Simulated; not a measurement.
# F2Ru2Br6, a composed functional: a self-consistent calculation at fixed positions

Program: an electronic-structure code (development build), plane waves with its own PAW datasets. The cell is a known structure type with other elements put in, then strained and with its atoms displaced. It was generated, and needn't be a real material.

## Input

Lengths are in Å, energies in eV and positions fractional. Keys for the starting density, mixing and convergence are left out.

```yaml
crystal:
  lattice:
    - [0.039933, 3.73565, -0.077581]
    - [8.492036, -1.780599, -0.083728]
    - [3.89621, 0.209987, -8.323584]
  atoms:
    - { symbol: F, position: [0.737404, 0.463154, 0.581978] }
    - { symbol: F, position: [0.259162, 0.530584, 0.426728] }
    - { symbol: Ru, position: [0.184305, 0.396793, 0.682057] }
    - { symbol: Ru, position: [0.799109, 0.60603, 0.316817] }
    - { symbol: Br, position: [0.329958, 0.65681, 0.755144] }
    - { symbol: Br, position: [0.662707, 0.340085, 0.253546] }
    - { symbol: Br, position: [0.614002, 0.233527, 0.937102] }
    - { symbol: Br, position: [0.369928, 0.767437, 0.061436] }
    - { symbol: Br, position: [0.036235, 0.094423, 0.644458] }
    - { symbol: Br, position: [0.942316, 0.905809, 0.348891] }
kpoints:
  mp_grid: { grid: [3, 1, 1], shift: [0, 0, 0] }
magnetization:
  spin_polarized: false
scf:
  occupations: { method: fermi_dirac }
hamiltonian:
  pseudopotentials: { kind: paw }
  xc:
    exchange: pbe
    correlation: pbe
    exx: [{ coeff: 0.219, omega: 0.607 }, { coeff: 0.054 }]
basis:
  ecutwfc: 420
```

## Result

The hybrid ran on the mesh above. Its free energy and density were then corrected to a 5×3×2 mesh, by adding the change that a PBE run showed between the two meshes.

- Free energy: -30080.0775 eV per cell, -3008.0078 eV per atom (its zero depends on the PAW datasets)
- Valence electrons: 88
- k-points at the start of the run: 2
- Spin: not polarised

Electrons near each atom are the smooth valence density's integral over a sphere (radii in Å: F 0.96, Ru 1.40, Br 1.40). The spheres may overlap, only waves up to 11 Å⁻¹ are summed, and the values aren't ionic charges.

| Atom | Electrons |
|---|---|
| F 1 | 6.76 |
| F 2 | 6.75 |
| Ru 3 | 14.79 |
| Ru 4 | 14.72 |
| Br 5 | 5.91 |
| Br 6 | 5.91 |
| Br 7 | 5.89 |
| Br 8 | 5.90 |
| Br 9 | 5.87 |
| Br 10 | 5.88 |

Long-wave Fourier components of the smooth valence density, as its integral over the cell times exp(-iG·r), in electrons:

| h k l | d, Å | Re | Im |
|---|---|---|---|
| 0 0 1 | 8.261 | -19.9 | 0.17 |
| 0 1 0 | 7.657 | -31.3 | -0.11 |
| 0 1 1 | 7.474 | 33.3 | -0.04 |
| 0 1 -1 | 4.688 | -0.19 | 1.03 |
| 0 1 2 | 4.562 | -2.15 | -0.19 |
| 0 2 1 | 4.254 | -30.0 | 0.23 |
| 0 0 2 | 4.131 | -13.9 | -0.07 |
| 0 2 0 | 3.829 | 8.59 | 0.29 |
| 0 2 2 | 3.737 | 13.7 | -0.69 |
| 1 0 0 | 3.627 | 5.02 | 0.53 |
| 1 -1 0 | 3.626 | 2.76 | 0.54 |
| 1 0 1 | 3.512 | 7.62 | 0.32 |
| 1 -1 -1 | 3.400 | 9.21 | 0.67 |
| 1 -1 1 | 3.245 | -27.3 | -2.10 |

This state isn't known to be the ground state.
